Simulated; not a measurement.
# Rb2KF6Ti, RPBE: a self-consistent calculation at fixed positions

Program: an electronic-structure code (development build), plane waves with its own PAW datasets. The cell is a known structure type with other elements put in, at an estimated volume. It was generated, and needn't be a real material.

## Input

Lengths are in Å, energies in eV and positions fractional. Keys for the starting density, mixing and convergence are left out.

```yaml
crystal:
  lattice:
    - [0.0, 4.48480876, 4.48480876]
    - [4.48480876, 0.0, 4.48480876]
    - [4.48480876, 4.48480876, 0.0]
  atoms:
    - { symbol: Rb, position: [0.25, 0.25, 0.25] }
    - { symbol: Rb, position: [0.75, 0.75, 0.75] }
    - { symbol: K, position: [0.5, 0.5, 0.5] }
    - { symbol: F, position: [0.78, 0.22, 0.22] }
    - { symbol: F, position: [0.22, 0.78, 0.22] }
    - { symbol: F, position: [0.22, 0.78, 0.78] }
    - { symbol: F, position: [0.78, 0.22, 0.78] }
    - { symbol: F, position: [0.22, 0.22, 0.78] }
    - { symbol: F, position: [0.78, 0.78, 0.22] }
    - { symbol: Ti, position: [0.0, 0.0, 0.0] }
kpoints:
  mp_grid: { grid: [4, 4, 4], shift: [0.0, 0.0, 0.0] }
magnetization:
  spin_polarized: false
scf:
  occupations: { method: gaussian, width: 0.0542 }
  lower_state_search: "off"
hamiltonian:
  pseudopotentials: { kind: paw }
  xc: rpbe
basis:
  ecutwfc: 420
```

## Result

- Free energy: -15470.1782 eV per cell, -1547.0178 eV per atom (its zero depends on the PAW datasets)
- Energy extrapolated to zero smearing: -15470.1552 eV per cell
- Valence electrons: 81
- k-points at the start of the run: 8
- Spin: not polarised

Electrons near each atom are the smooth valence density's integral over a sphere (radii in Å: Rb 1.40, K 1.40, F 0.96, Ti 1.40). The spheres may overlap, only waves up to 11 Å⁻¹ are summed, and the values aren't ionic charges.

| Atom | Electrons |
|---|---|
| Rb 1 | 7.46 |
| Rb 2 | 7.46 |
| K 3 | 7.95 |
| F 4 | 6.73 |
| F 5 | 6.73 |
| F 6 | 6.73 |
| F 7 | 6.73 |
| F 8 | 6.73 |
| F 9 | 6.73 |
| Ti 10 | 11.65 |

Long-wave Fourier components of the smooth valence density, as its integral over the cell times exp(-iG·r), in electrons:

| h k l | d, Å | Re | Im |
|---|---|---|---|
| 0 0 1 | 5.179 | 9.94 | 0.00 |
| 0 1 0 | 5.179 | 9.94 | 0.00 |
| 1 0 0 | 5.179 | 9.94 | 0.00 |
| 1 1 1 | 5.179 | 9.94 | 0.00 |
| 0 1 1 | 4.485 | 17.4 | 0.00 |
| 1 0 1 | 4.485 | 17.4 | 0.00 |
| 1 1 0 | 4.485 | 17.4 | 0.00 |
| 1 2 1 | 3.171 | 12.0 | 0.00 |
| 2 1 1 | 3.171 | 12.0 | 0.00 |
| 0 1 -1 | 3.171 | 12.0 | 0.00 |
| 1 0 -1 | 3.171 | 12.0 | 0.00 |
| 1 1 2 | 3.171 | 12.0 | 0.00 |
| 1 -1 0 | 3.171 | 12.0 | 0.00 |
| 0 1 2 | 2.704 | 0.37 | 0.00 |

This state isn't known to be the ground state.
